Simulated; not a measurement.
# Cl4Sr4Ca4, r2SCAN: a self-consistent calculation at fixed positions

Program: an electronic-structure code (development build), plane waves with its own PAW datasets. The cell is a known structure type with other elements put in, at an estimated volume. It was generated, and needn't be a real material.

## Input

Lengths are in Å, energies in eV and positions fractional. Keys for the starting density, mixing and convergence are left out.

```yaml
crystal:
  lattice:
    - [8.324751, 0.0, 0.0]
    - [0.0, 5.07664, 0.0]
    - [0.0, 0.0, 9.529095]
  atoms:
    - { symbol: Cl, position: [0.2622, 0.25, 0.3887] }
    - { symbol: Cl, position: [0.2378, 0.75, 0.8887] }
    - { symbol: Cl, position: [0.7622, 0.25, 0.1113] }
    - { symbol: Cl, position: [0.7378, 0.75, 0.6113] }
    - { symbol: Sr, position: [0.0218, 0.25, 0.6801] }
    - { symbol: Sr, position: [0.4782, 0.75, 0.1801] }
    - { symbol: Sr, position: [0.5218, 0.25, 0.8199] }
    - { symbol: Sr, position: [0.9782, 0.75, 0.3199] }
    - { symbol: Ca, position: [0.1492, 0.25, 0.0693] }
    - { symbol: Ca, position: [0.3508, 0.75, 0.5693] }
    - { symbol: Ca, position: [0.6492, 0.25, 0.4307] }
    - { symbol: Ca, position: [0.8508, 0.75, 0.9307] }
kpoints:
  mp_grid: { grid: [2, 4, 2], shift: [0.5, 0.5, 0.0] }
magnetization:
  spin_polarized: false
scf:
  occupations: { method: fermi_dirac }
  lower_state_search: "off"
hamiltonian:
  pseudopotentials: { kind: paw }
  xc: r2scan
basis:
  ecutwfc: 500
```

## Result

- Free energy: -25850.2672 eV per cell, -2154.1889 eV per atom (its zero depends on the PAW datasets)
- Energy extrapolated to zero smearing: -25850.0257 eV per cell
- Valence electrons: 108
- k-points at the start of the run: 4
- Spin: not polarised

Electrons near each atom are the smooth valence density's integral over a sphere (radii in Å: Cl 1.28, Sr 1.40, Ca 1.40). The spheres may overlap, only waves up to 11 Å⁻¹ are summed, and the values aren't ionic charges.

| Atom | Electrons |
|---|---|
| Cl 1 | 6.19 |
| Cl 2 | 6.19 |
| Cl 3 | 6.19 |
| Cl 4 | 6.19 |
| Sr 5 | 7.99 |
| Sr 6 | 7.99 |
| Sr 7 | 7.99 |
| Sr 8 | 7.99 |
| Ca 9 | 8.36 |
| Ca 10 | 8.36 |
| Ca 11 | 8.36 |
| Ca 12 | 8.36 |

Long-wave Fourier components of the smooth valence density, as its integral over the cell times exp(-iG·r), in electrons:

| h k l | d, Å | Re | Im |
|---|---|---|---|
| 1 0 1 | 6.269 | 5.96 | 0.00 |
| 1 0 -1 | 6.269 | 5.96 | 0.00 |
| 0 0 2 | 4.764 | 5.67 | 0.00 |
| 0 1 1 | 4.481 | -1.40 | 0.00 |
| 0 1 -1 | 4.481 | 1.40 | 0.00 |
| 2 0 0 | 4.162 | -3.44 | 0.00 |
| 1 0 2 | 4.135 | -0.88 | 0.00 |
| 1 0 -2 | 4.135 | 0.88 | 0.00 |
| 1 1 1 | 3.945 | -3.75 | 0.00 |
| 1 1 -1 | 3.945 | -3.75 | 0.00 |
| 1 -1 1 | 3.945 | 3.75 | 0.00 |
| 1 -1 -1 | 3.945 | 3.75 | 0.00 |
| 2 0 1 | 3.814 | -3.25 | 0.00 |
| 2 0 -1 | 3.814 | 3.25 | 0.00 |

This state isn't known to be the ground state.
